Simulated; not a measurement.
# Cr4O4S4, PBE +U: a self-consistent calculation at fixed positions

Program: an electronic-structure code (development build), plane waves with its own PAW datasets. The cell is a known structure type with other elements put in, at an estimated volume. It was generated, and needn't be a real material.

## Input

Lengths are in Å, energies in eV and positions fractional. Keys for the starting density, mixing and convergence are left out.

```yaml
crystal:
  lattice:
    - [5.44861574, 0.0, 0.0]
    - [0.0, 5.44861574, 0.0]
    - [0.0, 0.0, 5.44861574]
  atoms:
    - { symbol: Cr, position: [0.307, 0.307, 0.307] }
    - { symbol: Cr, position: [0.193, 0.693, 0.807] }
    - { symbol: Cr, position: [0.807, 0.193, 0.693] }
    - { symbol: Cr, position: [0.693, 0.807, 0.193] }
    - { symbol: O, position: [0.928, 0.928, 0.928] }
    - { symbol: O, position: [0.572, 0.072, 0.428] }
    - { symbol: O, position: [0.428, 0.572, 0.072] }
    - { symbol: O, position: [0.072, 0.428, 0.572] }
    - { symbol: S, position: [0.572, 0.572, 0.572] }
    - { symbol: S, position: [0.928, 0.428, 0.072] }
    - { symbol: S, position: [0.072, 0.928, 0.428] }
    - { symbol: S, position: [0.428, 0.072, 0.928] }
kpoints:
  mp_grid: { grid: [4, 4, 4], shift: [0.5, 0.5, 0.5] }
magnetization:
  spin_polarized: true
scf:
  occupations: { method: fermi_dirac }
hamiltonian:
  pseudopotentials: { kind: paw }
  xc: pbe
  hubbard:
    projectors: all-electron-ortho-atomic
    sites: [{ species: Cr, l: d, u_eff: 5.87 }]
basis:
  ecutwfc: 420
```

## Result

- Free energy: -19373.4927 eV per cell, -1614.4577 eV per atom (its zero depends on the PAW datasets)
- Energy extrapolated to zero smearing: -19373.4033 eV per cell
- Valence electrons: 104
- k-points at the start of the run: 4
- Spin: collinear
- Total spin moment of the cell: about 8.0 μB

Electrons near each atom are the smooth valence density's integral over a sphere (radii in Å: Cr 1.40, O 0.95, S 1.32). The spheres may overlap, only waves up to 11 Å⁻¹ are summed, and the values aren't ionic charges. The spin moments are the program's own, from other spheres that don't overlap.

| Atom | Electrons | Spin moment, μB |
|---|---|---|
| Cr 1 | 13.43 | 2.76 |
| Cr 2 | 13.43 | 2.76 |
| Cr 3 | 13.43 | 2.76 |
| Cr 4 | 13.43 | 2.76 |
| O 5 | 5.59 | -0.55 |
| O 6 | 5.59 | -0.55 |
| O 7 | 5.59 | -0.55 |
| O 8 | 5.59 | -0.55 |
| S 9 | 5.28 | -0.65 |
| S 10 | 5.28 | -0.65 |
| S 11 | 5.28 | -0.65 |
| S 12 | 5.28 | -0.65 |

Long-wave Fourier components of the smooth valence density, as its integral over the cell times exp(-iG·r), in electrons:

| h k l | d, Å | Re | Im |
|---|---|---|---|
| 0 1 1 | 3.853 | 0.00 | 16.1 |
| 0 1 -1 | 3.853 | 0.00 | 16.1 |
| 1 0 1 | 3.853 | 0.00 | 16.1 |
| 1 0 -1 | 3.853 | 0.00 | -16.1 |
| 1 1 0 | 3.853 | 0.00 | 16.1 |
| 1 -1 0 | 3.853 | 0.00 | 16.1 |
| 1 1 1 | 3.146 | 3.44 | 29.0 |
| 1 1 -1 | 3.146 | 3.44 | -29.0 |
| 1 -1 1 | 3.146 | 3.44 | -29.0 |
| 1 -1 -1 | 3.146 | 3.44 | 29.0 |
| 0 0 2 | 2.724 | -10.6 | 0.00 |
| 0 2 0 | 2.724 | -10.6 | 0.00 |
| 2 0 0 | 2.724 | -10.6 | 0.00 |
| 0 1 2 | 2.437 | 0.00 | 7.94 |

This state isn't known to be the ground state.
